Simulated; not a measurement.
# Si4Pt4La2, PBE: a self-consistent calculation at fixed positions

Program: an electronic-structure code (development build), plane waves with its own PAW datasets. The cell is strained, with displaced atoms. It was generated, and needn't be a real material.

## Input

Lengths are in Å, energies in eV and positions fractional. Keys for the starting density, mixing and convergence are left out.

```yaml
crystal:
  lattice:
    - [-2.089152, 2.058616, 4.831468]
    - [4.183428, -0.014205, 0.008431]
    - [2.060742, 6.615541, -5.035657]
  atoms:
    - { symbol: Si, position: [0.030307, 0.353453, 0.314983] }
    - { symbol: Si, position: [0.552362, 0.377808, 0.82504] }
    - { symbol: Si, position: [0.449679, 0.629934, 0.219494] }
    - { symbol: Si, position: [0.876825, 0.568108, 0.666073] }
    - { symbol: Pt, position: [0.143047, 0.218002, 0.633991] }
    - { symbol: Pt, position: [0.612185, 0.178238, 0.140554] }
    - { symbol: Pt, position: [0.383856, 0.820739, 0.857661] }
    - { symbol: Pt, position: [0.899699, 0.737304, 0.357559] }
    - { symbol: La, position: [0.943273, 0.975821, 0.980105] }
    - { symbol: La, position: [0.465613, 0.991661, 0.488968] }
kpoints:
  mp_grid: { grid: [4, 5, 3], shift: [0.5, 0.5, 0.0] }
magnetization:
  spin_polarized: false
scf:
  occupations: { method: fermi_dirac }
  lower_state_search: "off"
hamiltonian:
  pseudopotentials: { kind: paw }
  xc: pbe
basis:
  ecutwfc: 420
```

## Result

- Free energy: -65142.6033 eV per cell, -6514.2603 eV per atom (its zero depends on the PAW datasets)
- Energy extrapolated to zero smearing: -65142.5208 eV per cell
- Valence electrons: 110
- k-points at the start of the run: 30
- Spin: not polarised

Electrons near each atom are the smooth valence density's integral over a sphere (radii in Å: Si 1.40, Pt 1.40, La 1.40). The spheres may overlap, only waves up to 11 Å⁻¹ are summed, and the values aren't ionic charges.

| Atom | Electrons |
|---|---|
| Si 1 | 4.30 |
| Si 2 | 4.27 |
| Si 3 | 3.96 |
| Si 4 | 3.51 |
| Pt 5 | 17.24 |
| Pt 6 | 17.40 |
| Pt 7 | 17.34 |
| Pt 8 | 17.49 |
| La 9 | 8.30 |
| La 10 | 8.36 |

Long-wave Fourier components of the smooth valence density, as its integral over the cell times exp(-iG·r), in electrons:

| h k l | d, Å | Re | Im |
|---|---|---|---|
| 0 0 1 | 8.065 | -1.44 | -0.41 |
| 1 0 0 | 5.090 | -2.03 | -0.82 |
| 1 0 -1 | 4.883 | -43.6 | 7.30 |
| 0 0 2 | 4.032 | -3.54 | 2.65 |
| 1 0 1 | 3.893 | 8.08 | 3.49 |
| 0 1 0 | 3.851 | 19.0 | 0.78 |
| 1 -1 -1 | 3.840 | 0.42 | 0.26 |
| 1 -1 0 | 3.692 | -5.36 | -5.16 |
| 0 1 1 | 3.678 | 8.02 | 3.35 |
| 1 0 -2 | 3.626 | 1.68 | -2.15 |
| 0 1 -1 | 3.302 | 4.18 | -1.78 |
| 1 -1 -2 | 3.279 | -3.80 | 4.73 |
| 1 -1 1 | 3.020 | -28.3 | 7.32 |
| 0 1 2 | 3.000 | -30.8 | -2.08 |

This state isn't known to be the ground state.
